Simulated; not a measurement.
# La2Zn2, PBE: a self-consistent calculation at fixed positions

Program: an electronic-structure code (development build), plane waves with its own PAW datasets. The cell is strained, with displaced atoms. It was generated, and needn't be a real material.

## Input

Lengths are in Å, energies in eV and positions fractional. Keys for the starting density, mixing and convergence are left out.

```yaml
crystal:
  lattice:
    - [3.566323, -0.027405, -3.742237]
    - [-0.065169, 3.94436, -0.037764]
    - [3.636449, -0.102933, 3.812363]
  atoms:
    - { symbol: La, position: [0.002788, 0.051977, 0.98905] }
    - { symbol: La, position: [0.514845, 0.041231, 0.471473] }
    - { symbol: Zn, position: [0.980659, 0.551798, 0.495537] }
    - { symbol: Zn, position: [0.509078, 0.478385, 0.976326] }
kpoints:
  mp_grid: { grid: [4, 5, 4], shift: [0.5, 0.0, 0.0] }
magnetization:
  spin_polarized: false
scf:
  occupations: { method: fermi_dirac, width: 0.0941 }
  lower_state_search: "off"
hamiltonian:
  pseudopotentials: { kind: paw }
  xc: pbe
basis:
  ecutwfc: 420
```

## Result

- Free energy: -19139.4193 eV per cell, -4784.8548 eV per atom (its zero depends on the PAW datasets)
- Energy extrapolated to zero smearing: -19139.3702 eV per cell
- Valence electrons: 46
- k-points at the start of the run: 40
- Spin: not polarised

Electrons near each atom are the smooth valence density's integral over a sphere (radii in Å: La 1.40, Zn 1.40). The spheres may overlap, only waves up to 11 Å⁻¹ are summed, and the values aren't ionic charges.

| Atom | Electrons |
|---|---|
| La 1 | 8.23 |
| La 2 | 8.25 |
| Zn 3 | 11.16 |
| Zn 4 | 11.18 |

Long-wave Fourier components of the smooth valence density, as its integral over the cell times exp(-iG·r), in electrons:

| h k l | d, Å | Re | Im |
|---|---|---|---|
| 0 0 1 | 5.260 | -0.01 | 0.44 |
| 1 0 0 | 5.163 | -0.03 | 2.45 |
| 0 1 0 | 3.942 | -7.50 | -1.63 |
| 1 0 -1 | 3.776 | -7.85 | -0.93 |
| 1 0 1 | 3.599 | -8.04 | -1.53 |
| 0 1 -1 | 3.214 | -0.47 | -2.78 |
| 1 -1 0 | 3.151 | 0.55 | -4.84 |
| 1 1 0 | 3.116 | 0.17 | 2.47 |
| 0 1 1 | 3.098 | -0.15 | -5.66 |
| 1 1 -1 | 2.753 | 21.8 | -5.43 |
| 1 -1 1 | 2.705 | 21.0 | 5.56 |
| 1 -1 -1 | 2.701 | 21.1 | 1.29 |
| 0 0 2 | 2.630 | 21.1 | 4.22 |
| 1 1 1 | 2.614 | 21.1 | -0.94 |

This state isn't known to be the ground state.
